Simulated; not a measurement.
# P2SrZn2, PBE: a self-consistent calculation at fixed positions

Program: an electronic-structure code (development build), plane waves with its own PAW datasets. The cell is a known structure type with other elements put in, at an estimated volume. It was generated, and needn't be a real material.

## Input

Lengths are in Å, energies in eV and positions fractional. Keys for the starting density, mixing and convergence are left out.

```yaml
crystal:
  lattice:
    - [0.0, 4.31867, 0.0]
    - [4.31867, 0.0, 0.0]
    - [2.159335, 2.159335, -5.565032]
  atoms:
    - { symbol: P, position: [0.386, 0.386, 0.228] }
    - { symbol: P, position: [0.614, 0.614, 0.772] }
    - { symbol: Sr, position: [0.0, 0.0, 0.0] }
    - { symbol: Zn, position: [0.75, 0.25, 0.5] }
    - { symbol: Zn, position: [0.25, 0.75, 0.5] }
kpoints:
  mp_grid: { grid: [5, 5, 3], shift: [0.0, 0.0, 0.0] }
magnetization:
  spin_polarized: false
scf:
  occupations: { method: fermi_dirac }
  lower_state_search: "off"
hamiltonian:
  pseudopotentials: { kind: paw }
  xc: pbe
basis:
  ecutwfc: 420
```

## Result

- Free energy: -11695.8361 eV per cell, -2339.1672 eV per atom (its zero depends on the PAW datasets)
- Energy extrapolated to zero smearing: -11695.8167 eV per cell
- Valence electrons: 44
- k-points at the start of the run: 24
- Spin: not polarised

Electrons near each atom are the smooth valence density's integral over a sphere (radii in Å: P 1.39, Sr 1.40, Zn 1.40). The spheres may overlap, only waves up to 11 Å⁻¹ are summed, and the values aren't ionic charges.

| Atom | Electrons |
|---|---|
| P 1 | 4.42 |
| P 2 | 4.42 |
| Sr 3 | 8.00 |
| Zn 4 | 11.16 |
| Zn 5 | 11.16 |

Long-wave Fourier components of the smooth valence density, as the integral over the cell of the density times exp(-iG·r), in electrons:

| h k l | d, Å | Re | Im |
|---|---|---|---|
| 0 0 1 | 5.565 | -12.6 | 0.00 |
| 0 1 0 | 4.026 | 1.78 | 0.00 |
| 0 1 1 | 4.026 | 1.78 | 0.00 |
| 1 0 0 | 4.026 | 1.78 | 0.00 |
| 1 0 1 | 4.026 | 1.78 | 0.00 |
| 1 1 1 | 3.054 | -8.64 | 0.00 |
| 1 -1 0 | 3.054 | -8.66 | 0.00 |
| 0 1 2 | 2.814 | 5.94 | 0.00 |
| 0 1 -1 | 2.814 | 5.94 | 0.00 |
| 1 0 2 | 2.814 | 5.94 | 0.00 |
| 1 0 -1 | 2.814 | 5.94 | 0.00 |
| 0 0 2 | 2.783 | 17.4 | 0.00 |
| 1 1 0 | 2.677 | 20.1 | 0.00 |
| 1 1 2 | 2.677 | 20.0 | 0.00 |

This state isn't known to be the ground state.
